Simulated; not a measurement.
# S4Mo4Rb2, a composed functional: a self-consistent calculation at fixed positions

Program: an electronic-structure code (development build), plane waves with its own PAW datasets. The cell is a known structure type with other elements put in, at an estimated volume. It was generated, and needn't be a real material.

## Input

Lengths are in Å, energies in eV and positions fractional. Keys for the starting density, mixing and convergence are left out.

```yaml
crystal:
  lattice:
    - [6.936536, 0.0, 0.0]
    - [0.0, 3.391232, 0.0]
    - [-2.654526, 0.0, 9.609029]
  atoms:
    - { symbol: S, position: [0.2783, 0.25, 0.9891] }
    - { symbol: S, position: [0.7217, 0.75, 0.0109] }
    - { symbol: Mo, position: [0.6645, 0.25, 0.4802] }
    - { symbol: Mo, position: [0.3355, 0.75, 0.5198] }
    - { symbol: Rb, position: [0.9971, 0.25, 0.3378] }
    - { symbol: Rb, position: [0.0029, 0.75, 0.6622] }
    - { symbol: S, position: [0.526, 0.25, 0.6933] }
    - { symbol: S, position: [0.474, 0.75, 0.3067] }
    - { symbol: Mo, position: [0.8943, 0.25, 0.8857] }
    - { symbol: Mo, position: [0.1057, 0.75, 0.1143] }
kpoints:
  mp_grid: { grid: [2, 4, 1], shift: [0, 0, 0] }
magnetization:
  spin_polarized: false
scf:
  occupations: { method: fermi_dirac }
hamiltonian:
  pseudopotentials: { kind: paw }
  xc: { exchange: pbe, correlation: pbe, exx: { coeff: 0.076 } }
basis:
  ecutwfc: 420
```

## Result

The hybrid ran on the mesh above. Its free energy and density were then corrected to a 3×5×2 mesh, by adding the change that a PBE run showed between the two meshes.

- Free energy: -29965.2401 eV per cell, -2996.5240 eV per atom (its zero depends on the PAW datasets)
- Valence electrons: 98
- k-points at the start of the run: 6
- Spin: not polarised

Electrons near each atom are the smooth valence density's integral over a sphere (radii in Å: S 1.32, Mo 1.40, Rb 1.40). The spheres may overlap, only waves up to 11 Å⁻¹ are summed, and the values aren't ionic charges.

| Atom | Electrons |
|---|---|
| S 1 | 5.21 |
| S 2 | 5.21 |
| Mo 3 | 12.53 |
| Mo 4 | 12.53 |
| Rb 5 | 7.62 |
| Rb 6 | 7.62 |
| S 7 | 5.31 |
| S 8 | 5.31 |
| Mo 9 | 12.43 |
| Mo 10 | 12.43 |

Long-wave Fourier components of the smooth valence density, as its integral over the cell times exp(-iG·r), in electrons:

| h k l | d, Å | Re | Im |
|---|---|---|---|
| 0 0 1 | 9.609 | -7.58 | 0.00 |
| 1 0 0 | 6.686 | 9.62 | 0.00 |
| 1 0 -1 | 6.336 | 28.4 | 0.00 |
| 1 0 1 | 4.910 | 11.9 | 0.00 |
| 0 0 2 | 4.804 | 20.5 | 0.00 |
| 1 0 -2 | 4.512 | 6.50 | 0.00 |
| 1 0 2 | 3.486 | -20.6 | 0.00 |
| 2 0 -1 | 3.456 | 9.26 | 0.00 |
| 2 0 0 | 3.343 | 5.55 | 0.00 |
| 1 0 -3 | 3.245 | 5.45 | 0.00 |
| 0 0 3 | 3.203 | -4.79 | 0.00 |
| 0 1 1 | 3.198 | 6.81 | 0.00 |
| 0 1 -1 | 3.198 | -6.81 | 0.00 |
| 2 0 -2 | 3.168 | -6.29 | 0.00 |

This state isn't known to be the ground state.
